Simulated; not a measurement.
# Ni4CeZn, a composed functional: a self-consistent calculation at fixed positions

Program: an electronic-structure code (development build), plane waves with its own PAW datasets. The cell is a known structure type with other elements put in, at an estimated volume. It was generated, and needn't be a real material.

## Input

Lengths are in Å, energies in eV and positions fractional. Keys for the starting density, mixing and convergence are left out.

```yaml
crystal:
  lattice:
    - [0.0, 3.417721, 3.417721]
    - [3.417721, 0.0, 3.417721]
    - [3.417721, 3.417721, 0.0]
  atoms:
    - { symbol: Ni, position: [0.62567, 0.62567, 0.62567] }
    - { symbol: Ni, position: [0.12299, 0.62567, 0.62567] }
    - { symbol: Ni, position: [0.62567, 0.62567, 0.12299] }
    - { symbol: Ni, position: [0.62567, 0.12299, 0.62567] }
    - { symbol: Ce, position: [0.25, 0.25, 0.25] }
    - { symbol: Zn, position: [0.0, 0.0, 0.0] }
kpoints:
  mp_grid: { grid: [3, 3, 3], shift: [0, 0, 0] }
magnetization:
  spin_polarized: false
scf:
  occupations: { method: fermi_dirac }
hamiltonian:
  pseudopotentials: { kind: paw }
  xc:
    exchange: pbe
    correlation: pbe
    exx: { coeff: 0.114, omega: 0.259 }
basis:
  ecutwfc: 420
```

## Result

The hybrid ran on the mesh above. Its free energy and density were then corrected to a 5×5×5 mesh, by adding the change that a PBE run showed between the two meshes.

- Free energy: -33252.9876 eV per cell, -5542.1646 eV per atom (its zero depends on the PAW datasets)
- Valence electrons: 96
- k-points at the start of the run: 4
- Spin: not polarised

Electrons near each atom are the smooth valence density's integral over a sphere (radii in Å: Ni 1.38, Ce 1.40, Zn 1.40). The spheres may overlap, only waves up to 11 Å⁻¹ are summed, and the values aren't ionic charges.

| Atom | Electrons |
|---|---|
| Ni 1 | 18.03 |
| Ni 2 | 18.03 |
| Ni 3 | 18.03 |
| Ni 4 | 18.03 |
| Ce 5 | 9.56 |
| Zn 6 | 11.40 |

Long-wave Fourier components of the smooth valence density, as its integral over the cell times exp(-iG·r), in electrons:

| h k l | d, Å | Re | Im |
|---|---|---|---|
| 0 0 1 | 3.946 | -11.7 | 15.1 |
| 0 1 0 | 3.946 | -11.7 | 15.1 |
| 1 0 0 | 3.946 | -11.7 | 15.1 |
| 1 1 1 | 3.946 | -11.7 | -15.1 |
| 0 1 1 | 3.418 | 2.99 | 0.00 |
| 1 0 1 | 3.418 | 2.99 | 0.00 |
| 1 1 0 | 3.418 | 2.99 | 0.00 |
| 1 2 1 | 2.417 | 10.1 | 0.00 |
| 2 1 1 | 2.417 | 10.1 | 0.00 |
| 0 1 -1 | 2.417 | 10.1 | 0.00 |
| 1 0 -1 | 2.417 | 10.1 | 0.00 |
| 1 1 2 | 2.417 | 10.1 | 0.00 |
| 1 -1 0 | 2.417 | 10.1 | 0.00 |
| 0 1 2 | 2.061 | 21.8 | 16.7 |

This state isn't known to be the ground state.
